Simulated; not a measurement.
# Zr2Cl2, PBE: a self-consistent calculation at fixed positions

Program: an electronic-structure code (development build), plane waves with its own PAW datasets. The cell is a known structure type with other elements put in, then strained and with its atoms displaced. It was generated, and needn't be a real material.

## Input

Lengths are in Å, energies in eV and positions fractional. Keys for the starting density, mixing and convergence are left out.

```yaml
crystal:
  lattice:
    - [3.306259, 0.004843, -0.026791]
    - [-1.648936, 3.041248, 0.118452]
    - [-1.723292, 1.336158, 9.339228]
  atoms:
    - { symbol: Zr, position: [0.24353, 0.853104, 0.656708] }
    - { symbol: Zr, position: [0.78171, 0.204486, 0.372598] }
    - { symbol: Cl, position: [0.402825, 0.592716, 0.161581] }
    - { symbol: Cl, position: [0.542801, 0.328952, 0.867796] }
kpoints:
  mp_grid: { grid: [6, 6, 2], shift: [0.5, 0.5, 0.5] }
magnetization:
  spin_polarized: false
scf:
  occupations: { method: fermi_dirac }
  lower_state_search: "off"
hamiltonian:
  pseudopotentials: { kind: paw }
  xc: pbe
basis:
  ecutwfc: 420
```

## Result

- Free energy: -10531.0537 eV per cell, -2632.7634 eV per atom (its zero depends on the PAW datasets)
- Energy extrapolated to zero smearing: -10531.0193 eV per cell
- Valence electrons: 38
- k-points at the start of the run: 36
- Spin: not polarised

Electrons near each atom are the smooth valence density's integral over a sphere (radii in Å: Zr 1.40, Cl 1.28). The spheres may overlap, only waves up to 11 Å⁻¹ are summed, and the values aren't ionic charges.

| Atom | Electrons |
|---|---|
| Zr 1 | 9.86 |
| Zr 2 | 9.86 |
| Cl 3 | 6.22 |
| Cl 4 | 6.21 |

Long-wave Fourier components of the smooth valence density, as its integral over the cell times exp(-iG·r), in electrons:

| h k l | d, Å | Re | Im |
|---|---|---|---|
| 0 0 1 | 9.273 | -5.91 | 0.54 |
| 0 0 2 | 4.637 | -6.09 | 1.14 |
| 0 0 3 | 3.091 | 3.76 | -1.06 |
| 0 1 1 | 3.012 | -9.80 | 3.32 |
| 0 1 0 | 2.998 | 0.65 | -2.14 |
| 1 0 0 | 2.898 | -4.51 | -1.15 |
| 1 -1 -1 | 2.898 | -2.75 | 0.17 |
| 1 0 -1 | 2.836 | -10.5 | -0.44 |
| 1 -1 0 | 2.812 | -7.01 | -1.07 |
| 0 1 2 | 2.748 | 13.0 | -2.54 |
| 1 -1 -2 | 2.722 | 1.05 | 1.43 |
| 0 1 -1 | 2.716 | -1.42 | -2.37 |
| 1 0 1 | 2.702 | 1.78 | -1.62 |
| 1 0 -2 | 2.558 | 12.2 | 2.19 |

This state isn't known to be the ground state.
